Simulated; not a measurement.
# Cr4PdPt4P4, BLYP: a self-consistent calculation at fixed positions

Program: an electronic-structure code (development build), plane waves with its own PAW datasets. The cell is a crystal's, with a point defect. It was generated, and needn't be a real material.

## Input

Lengths are in Å, energies in eV and positions fractional. Keys for the starting density, mixing and convergence are left out.

```yaml
crystal:
  lattice:
    - [0.008964, -0.019028, 3.568618]
    - [5.059651, -4.946152, 1.823967]
    - [5.00937, 4.904836, -1.798566]
  atoms:
    - { symbol: Cr, position: [0.050004, 0.996122, 0.98498] }
    - { symbol: Cr, position: [0.389471, 0.910474, 0.681396] }
    - { symbol: Cr, position: [0.335899, 0.308582, 0.905795] }
    - { symbol: Cr, position: [0.693261, 0.062516, 0.303247] }
    - { symbol: Pd, position: [0.693975, 0.706973, 0.068865] }
    - { symbol: Pt, position: [0.171606, 0.292007, 0.540739] }
    - { symbol: Pt, position: [0.417138, 0.500856, 0.296212] }
    - { symbol: Pt, position: [0.863012, 0.684484, 0.469794] }
    - { symbol: Pt, position: [0.624887, 0.503733, 0.74734] }
    - { symbol: P, position: [0.255521, 0.828569, 0.328093] }
    - { symbol: P, position: [0.079871, 0.675661, 0.815621] }
    - { symbol: P, position: [0.727215, 0.203745, 0.700277] }
    - { symbol: P, position: [0.883873, 0.331161, 0.205422] }
kpoints:
  mp_grid: { grid: [5, 3, 3], shift: [0.0, 0.0, 0.5] }
magnetization:
  spin_polarized: false
scf:
  occupations: { method: fermi_dirac }
  lower_state_search: "off"
hamiltonian:
  pseudopotentials: { kind: paw }
  xc: blyp
total_charge: -1
basis:
  ecutwfc: 420
```

## Result

- Free energy: -73735.2293 eV per cell, -5671.9407 eV per atom (its zero depends on the PAW datasets)
- Energy extrapolated to zero smearing: -73734.9776 eV per cell
- Valence electrons: 167
- k-points at the start of the run: 23
- Spin: not polarised

Electrons near each atom are the smooth valence density's integral over a sphere (radii in Å: Cr 1.40, Pd 1.40, Pt 1.40, P 1.39). The spheres may overlap, only waves up to 11 Å⁻¹ are summed, and the values aren't ionic charges.

| Atom | Electrons |
|---|---|
| Cr 1 | 13.38 |
| Cr 2 | 13.39 |
| Cr 3 | 13.84 |
| Cr 4 | 13.49 |
| Pd 5 | 17.61 |
| Pt 6 | 17.84 |
| Pt 7 | 17.87 |
| Pt 8 | 17.76 |
| Pt 9 | 17.97 |
| P 10 | 5.66 |
| P 11 | 5.62 |
| P 12 | 6.40 |
| P 13 | 5.64 |

Long-wave Fourier components of the smooth valence density, as its integral over the cell times exp(-iG·r), in electrons:

| h k l | d, Å | Re | Im |
|---|---|---|---|
| 0 1 0 | 7.063 | -17.4 | 5.56 |
| 0 0 1 | 7.005 | -8.11 | 2.85 |
| 0 1 1 | 5.034 | 17.0 | 2.05 |
| 0 1 -1 | 4.916 | 0.39 | 5.18 |
| 0 2 0 | 3.532 | 2.99 | 0.06 |
| 0 0 2 | 3.503 | 0.39 | 6.18 |
| 1 1 0 | 3.369 | -9.41 | -3.87 |
| 1 1 -1 | 3.366 | -6.28 | 0.07 |
| 1 0 -1 | 3.358 | -16.6 | 5.86 |
| 1 0 0 | 3.343 | -13.5 | 4.57 |
| 0 2 1 | 3.184 | -13.7 | -1.96 |
| 0 1 2 | 3.168 | 17.8 | -0.73 |
| 0 2 -1 | 3.124 | 21.9 | 3.66 |
| 0 1 -2 | 3.109 | -1.45 | 9.89 |

This state isn't known to be the ground state.
